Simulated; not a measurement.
# C2HgN2Se2, r2SCAN: a self-consistent calculation at fixed positions

Program: an electronic-structure code (development build), plane waves with its own PAW datasets. The cell is a known structure type with other elements put in, at an estimated volume. It was generated, and needn't be a real material.

## Input

Lengths are in Å, energies in eV and positions fractional. Keys for the starting density, mixing and convergence are left out.

```yaml
crystal:
  lattice:
    - [0.0, 4.214894, 0.0]
    - [5.67165, -2.107447, 0.0]
    - [0.6175, 0.0, -6.681785]
  atoms:
    - { symbol: C, position: [0.2597, 0.5194, 0.7739] }
    - { symbol: C, position: [0.7403, 0.4806, 0.2261] }
    - { symbol: Hg, position: [0.0, 0.0, 0.0] }
    - { symbol: "N", position: [0.358, 0.716, 0.8362] }
    - { symbol: "N", position: [0.642, 0.284, 0.1638] }
    - { symbol: Se, position: [0.1269, 0.2538, 0.6778] }
    - { symbol: Se, position: [0.8731, 0.7462, 0.3222] }
kpoints:
  mp_grid: { grid: [5, 3, 3], shift: [0.5, 0.5, 0.0] }
magnetization:
  spin_polarized: false
scf:
  occupations: { method: fermi_dirac, width: 0.0445 }
  lower_state_search: "off"
hamiltonian:
  pseudopotentials: { kind: paw }
  xc: r2scan
basis:
  ecutwfc: 500
```

## Result

- Free energy: -26053.7014 eV per cell, -3721.9573 eV per atom (its zero depends on the PAW datasets)
- Energy extrapolated to zero smearing: -26053.7014 eV per cell
- Valence electrons: 70
- k-points at the start of the run: 23
- Spin: not polarised

Electrons near each atom are the smooth valence density's integral over a sphere (radii in Å: C 1.06, Hg 1.40, N 1.02, Se 1.40). The spheres may overlap, only waves up to 11 Å⁻¹ are summed, and the values aren't ionic charges.

| Atom | Electrons |
|---|---|
| C 1 | 4.68 |
| C 2 | 4.68 |
| Hg 3 | 18.54 |
| N 4 | 5.13 |
| N 5 | 5.13 |
| Se 6 | 15.49 |
| Se 7 | 15.49 |

Long-wave Fourier components of the smooth valence density, as the integral over the cell of the density times exp(-iG·r), in electrons:

| h k l | d, Å | Re | Im |
|---|---|---|---|
| 0 0 1 | 6.682 | 11.0 | 0.00 |
| 0 1 0 | 5.648 | 7.99 | 0.00 |
| 0 1 1 | 4.523 | 30.3 | 0.00 |
| 0 1 -1 | 4.130 | -1.65 | 0.00 |
| 1 0 0 | 3.949 | 26.9 | 0.00 |
| 1 -1 0 | 3.949 | 26.9 | 0.00 |
| 1 0 1 | 3.449 | 29.2 | 0.00 |
| 1 -1 -1 | 3.449 | 29.2 | 0.00 |
| 1 0 -1 | 3.353 | -20.4 | 0.00 |
| 1 -1 1 | 3.353 | -20.4 | 0.00 |
| 0 0 2 | 3.341 | -8.90 | 0.00 |
| 0 1 2 | 2.999 | -5.49 | 0.00 |
| 0 2 0 | 2.824 | -11.1 | 0.00 |
| 1 1 0 | 2.808 | 2.98 | 0.00 |

This state isn't known to be the ground state.
